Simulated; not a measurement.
# PuO2, PBE +U: a self-consistent calculation at fixed positions

Program: an electronic-structure code (development build), plane waves with its own PAW datasets. The cell is a known structure type with other elements put in, at an estimated volume. It was generated, and needn't be a real material.

## Input

Lengths are in Å, energies in eV and positions fractional. Keys for the starting density, mixing and convergence are left out.

```yaml
crystal:
  lattice:
    - [0.0, 2.6976014, 2.6976014]
    - [2.6976014, 0.0, 2.6976014]
    - [2.6976014, 2.6976014, 0.0]
  atoms:
    - { symbol: Pu, position: [0.0, 0.0, 0.0], spin: 4.0 }
    - { symbol: O, position: [0.25, 0.25, 0.25] }
    - { symbol: O, position: [0.75, 0.75, 0.75] }
kpoints:
  mp_grid: { grid: [6, 6, 6], shift: [0.0, 0.0, 0.0] }
magnetization:
  spin_polarized: true
scf:
  occupations: { method: fermi_dirac, width: 0.0267 }
hamiltonian:
  pseudopotentials: { kind: paw }
  xc: pbe
  hubbard:
    projectors: all-electron-ortho-atomic
    sites: [{ species: Pu, l: f, u_eff: 5.22 }]
basis:
  ecutwfc: 420
```

## Result

- Free energy: -16208.9624 eV per cell, -5402.9875 eV per atom (its zero depends on the PAW datasets)
- Energy extrapolated to zero smearing: -16208.9624 eV per cell
- Valence electrons: 28
- k-points at the start of the run: 112 (the crystal's symmetry wasn't imposed)
- Spin: collinear
- Total spin moment of the cell: about 4.0 μB

Electrons near each atom are the smooth valence density's integral over a sphere (radii in Å: Pu 1.40, O 0.95). The spheres may overlap, only waves up to 11 Å⁻¹ are summed, and the values aren't ionic charges. The spin moments are the program's own, from other spheres that don't overlap.

| Atom | Electrons | Spin moment, μB |
|---|---|---|
| Pu 1 | 13.18 | 3.68 |
| O 2 | 5.75 | -0.04 |
| O 3 | 5.75 | -0.04 |

Eigenvalues of the Hubbard occupation matrices (spin up; spin down):

- Pu 1 5f: 0.07 0.07 0.18 1.00 1.00 1.00 1.00; 0.02 0.02 0.02 0.03 0.04 0.04 0.11

Long-wave Fourier components of the smooth valence density, as the integral over the cell of the density times exp(-iG·r), in electrons:

| h k l | d, Å | Re | Im |
|---|---|---|---|
| 0 0 1 | 3.115 | 7.71 | 0.00 |
| 0 1 0 | 3.115 | 7.71 | 0.00 |
| 1 0 0 | 3.115 | 7.71 | 0.00 |
| 1 1 1 | 3.115 | 7.71 | 0.00 |
| 0 1 1 | 2.698 | -2.18 | 0.00 |
| 1 0 1 | 2.698 | -2.18 | 0.00 |
| 1 1 0 | 2.698 | -2.18 | 0.00 |
| 0 1 -1 | 1.907 | 8.65 | 0.00 |
| 1 0 -1 | 1.907 | 8.65 | 0.00 |
| 1 1 2 | 1.907 | 8.70 | 0.00 |
| 1 2 1 | 1.907 | 8.65 | 0.00 |
| 1 -1 0 | 1.907 | 8.70 | 0.00 |
| 2 1 1 | 1.907 | 8.65 | 0.00 |
| 0 1 2 | 1.627 | 1.63 | 0.00 |

This state isn't known to be the ground state. An open f shell has many self-consistent states, and a run often ends in a higher one.
